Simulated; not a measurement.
# As3Ag3Sn3, HSE06: a self-consistent calculation at fixed positions

Program: an electronic-structure code (development build), plane waves with its own PAW datasets. The cell is a known structure type with other elements put in, at an estimated volume. It was generated, and needn't be a real material.

## Input

Lengths are in Å, energies in eV and positions fractional. Keys for the starting density, mixing and convergence are left out.

```yaml
crystal:
  lattice:
    - [3.50667, 6.073728, 0.0]
    - [-3.50667, 6.073728, 0.0]
    - [0.0, 0.0, 4.296933]
  atoms:
    - { symbol: As, position: [0.5618, 0.4382, 0.5] }
    - { symbol: As, position: [0.4382, 0.0, 0.5] }
    - { symbol: As, position: [0.0, 0.5618, 0.5] }
    - { symbol: Ag, position: [0.2434, 0.7566, 0.0] }
    - { symbol: Ag, position: [0.7566, 0.0, 0.0] }
    - { symbol: Ag, position: [0.0, 0.2434, 0.0] }
    - { symbol: Sn, position: [0.6667, 0.6666, 0.0] }
    - { symbol: Sn, position: [0.3333, 0.3334, 0.0] }
    - { symbol: Sn, position: [0.0, 0.0, 0.5] }
kpoints:
  mp_grid: { grid: [2, 2, 3], shift: [0, 0, 0] }
magnetization:
  spin_polarized: false
scf:
  occupations: { method: fermi_dirac, width: 0.0517 }
hamiltonian:
  pseudopotentials: { kind: paw }
  xc: hse06
basis:
  ecutwfc: 420
```

## Result

The hybrid ran on the mesh above. Its free energy and density were then corrected to a 3×3×4 mesh, by adding the change that a PBE run showed between the two meshes.

- Free energy: -55434.6605 eV per cell, -6159.4067 eV per atom (its zero depends on the PAW datasets)
- Valence electrons: 144
- k-points at the start of the run: 6
- Spin: not polarised

Electrons near each atom are the smooth valence density's integral over a sphere (radii in Å: As 1.40, Ag 1.40, Sn 1.40). The spheres may overlap, only waves up to 11 Å⁻¹ are summed, and the values aren't ionic charges.

| Atom | Electrons |
|---|---|
| As 1 | 13.80 |
| As 2 | 13.80 |
| As 3 | 13.80 |
| Ag 4 | 18.20 |
| Ag 5 | 18.20 |
| Ag 6 | 18.20 |
| Sn 7 | 12.28 |
| Sn 8 | 12.28 |
| Sn 9 | 12.33 |

Long-wave Fourier components of the smooth valence density, as its integral over the cell times exp(-iG·r), in electrons:

| h k l | d, Å | Re | Im |
|---|---|---|---|
| 0 1 0 | 6.074 | 7.02 | 0.00 |
| 1 0 0 | 6.074 | 7.03 | 0.00 |
| 1 1 0 | 6.074 | 7.03 | 0.00 |
| 0 0 1 | 4.297 | 20.2 | 0.00 |
| 0 1 1 | 3.508 | 6.12 | 0.00 |
| 0 1 -1 | 3.508 | 6.12 | 0.00 |
| 1 0 1 | 3.508 | 6.13 | 0.00 |
| 1 0 -1 | 3.508 | 6.13 | 0.00 |
| 1 1 1 | 3.508 | 6.13 | 0.00 |
| 1 1 -1 | 3.508 | 6.13 | 0.00 |
| 1 2 0 | 3.507 | 2.27 | 10.7 |
| 1 -1 0 | 3.507 | 2.27 | 10.7 |
| 2 1 0 | 3.507 | 2.27 | -10.7 |
| 0 2 0 | 3.037 | 11.8 | 0.00 |

This state isn't known to be the ground state.
